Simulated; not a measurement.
# Zn2Ag2, PBE: a self-consistent calculation at fixed positions

Program: an electronic-structure code (development build), plane waves with its own PAW datasets. The cell is strained, with displaced atoms. It was generated, and needn't be a real material.

## Input

Lengths are in Å, energies in eV and positions fractional. Keys for the starting density, mixing and convergence are left out.

```yaml
crystal:
  lattice:
    - [6.089525, -0.013313, -0.059614]
    - [-0.006657, 3.115372, 0.000605]
    - [-0.029807, 0.000605, 3.160831]
  atoms:
    - { symbol: Zn, position: [0.245824, 0.503688, 0.503032] }
    - { symbol: Zn, position: [0.747056, 0.505087, 0.507935] }
    - { symbol: Ag, position: [0.001677, 0.995875, 0.016837] }
    - { symbol: Ag, position: [0.498775, 0.011222, 0.997728] }
kpoints:
  mp_grid: { grid: [3, 6, 6], shift: [0.5, 0.0, 0.5] }
magnetization:
  spin_polarized: false
scf:
  occupations: { method: cold, width: 0.0637 }
  lower_state_search: "off"
hamiltonian:
  pseudopotentials: { kind: paw }
  xc: pbe
basis:
  ecutwfc: 420
```

## Result

- Free energy: -21819.2225 eV per cell, -5454.8056 eV per atom (its zero depends on the PAW datasets)
- Energy extrapolated to zero smearing: -21819.2224 eV per cell
- Valence electrons: 62
- k-points at the start of the run: 54
- Spin: not polarised

Electrons near each atom are the smooth valence density's integral over a sphere (radii in Å: Zn 1.40, Ag 1.40). The spheres may overlap, only waves up to 11 Å⁻¹ are summed, and the values aren't ionic charges.

| Atom | Electrons |
|---|---|
| Zn 1 | 11.42 |
| Zn 2 | 11.39 |
| Ag 3 | 18.20 |
| Ag 4 | 18.19 |

Long-wave Fourier components of the smooth valence density, as its integral over the cell times exp(-iG·r), in electrons:

| h k l | d, Å | Re | Im |
|---|---|---|---|
| 1 0 0 | 6.089 | 0.08 | -0.31 |
| 0 0 1 | 3.160 | 8.77 | -0.60 |
| 0 1 0 | 3.115 | 8.67 | -0.10 |
| 2 0 0 | 3.044 | 8.53 | -0.84 |
| 1 0 -1 | 2.827 | 0.13 | 1.24 |
| 1 0 1 | 2.783 | -0.39 | -1.65 |
| 1 -1 0 | 2.778 | 0.04 | -1.37 |
| 1 1 0 | 2.768 | -0.11 | 0.93 |
| 0 1 1 | 2.219 | 32.7 | -2.15 |
| 0 1 -1 | 2.218 | 32.6 | 0.54 |
| 2 0 -1 | 2.214 | 32.6 | 1.90 |
| 2 -1 0 | 2.182 | 32.1 | 1.35 |
| 2 1 0 | 2.173 | 32.1 | -0.23 |
| 2 0 1 | 2.172 | 32.0 | -0.76 |

This state isn't known to be the ground state.
